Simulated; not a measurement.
# ZrCo3C2, r2SCAN0: a self-consistent calculation at fixed positions

Program: an electronic-structure code (development build), plane waves with its own PAW datasets. The cell is a known structure type with other elements put in, at an estimated volume. It was generated, and needn't be a real material.

## Input

Lengths are in Å, energies in eV and positions fractional. Keys for the starting density, mixing and convergence are left out.

```yaml
crystal:
  lattice:
    - [2.417764, 4.187689, 0.0]
    - [-2.417764, 4.187689, 0.0]
    - [0.0, 0.0, 3.02581]
  atoms:
    - { symbol: Zr, position: [0.0, 0.0, 0.0] }
    - { symbol: Co, position: [0.5, 0.5, 0.5] }
    - { symbol: Co, position: [0.5, 0.0, 0.5] }
    - { symbol: Co, position: [0.0, 0.5, 0.5] }
    - { symbol: C, position: [0.3333, 0.3334, 0.0] }
    - { symbol: C, position: [0.6666, 0.6667, 0.0] }
kpoints:
  mp_grid: { grid: [3, 3, 4], shift: [0, 0, 0] }
magnetization:
  spin_polarized: false
scf:
  occupations: { method: gaussian, width: 0.0871 }
hamiltonian:
  pseudopotentials: { kind: paw }
  xc: r2scan0
basis:
  ecutwfc: 500
```

## Result

The hybrid ran on the mesh above. Its free energy and density were then corrected to a 4×4×6 mesh, by adding the change that an r2SCAN run showed between the two meshes.

- Free energy: -20080.9638 eV per cell, -3346.8273 eV per atom (its zero depends on the PAW datasets)
- Valence electrons: 71
- k-points at the start of the run: 12
- Spin: not polarised

Electrons near each atom are the smooth valence density's integral over a sphere (radii in Å: Zr 1.40, Co 1.39, C 1.06). The spheres may overlap, only waves up to 11 Å⁻¹ are summed, and the values aren't ionic charges.

| Atom | Electrons |
|---|---|
| Zr 1 | 9.88 |
| Co 2 | 17.61 |
| Co 3 | 17.61 |
| Co 4 | 17.61 |
| C 5 | 3.83 |
| C 6 | 3.83 |

Long-wave Fourier components of the smooth valence density, as its integral over the cell times exp(-iG·r), in electrons:

| h k l | d, Å | Re | Im |
|---|---|---|---|
| 0 1 0 | 4.188 | -9.42 | 0.00 |
| 1 0 0 | 4.188 | -9.42 | 0.00 |
| 1 1 0 | 4.188 | -9.42 | 0.00 |
| 0 0 1 | 3.026 | -27.7 | 0.00 |
| 0 1 1 | 2.453 | 13.8 | 0.00 |
| 0 1 -1 | 2.453 | 13.8 | 0.00 |
| 1 0 1 | 2.453 | 13.8 | 0.00 |
| 1 0 -1 | 2.453 | 13.8 | 0.00 |
| 1 1 1 | 2.453 | 13.8 | 0.00 |
| 1 1 -1 | 2.453 | 13.8 | 0.00 |
| 1 -1 0 | 2.418 | -3.38 | 0.00 |
| 1 2 0 | 2.418 | -3.38 | 0.00 |
| 2 1 0 | 2.418 | -3.38 | 0.00 |
| 0 2 0 | 2.094 | 32.1 | 0.00 |

This state isn't known to be the ground state.
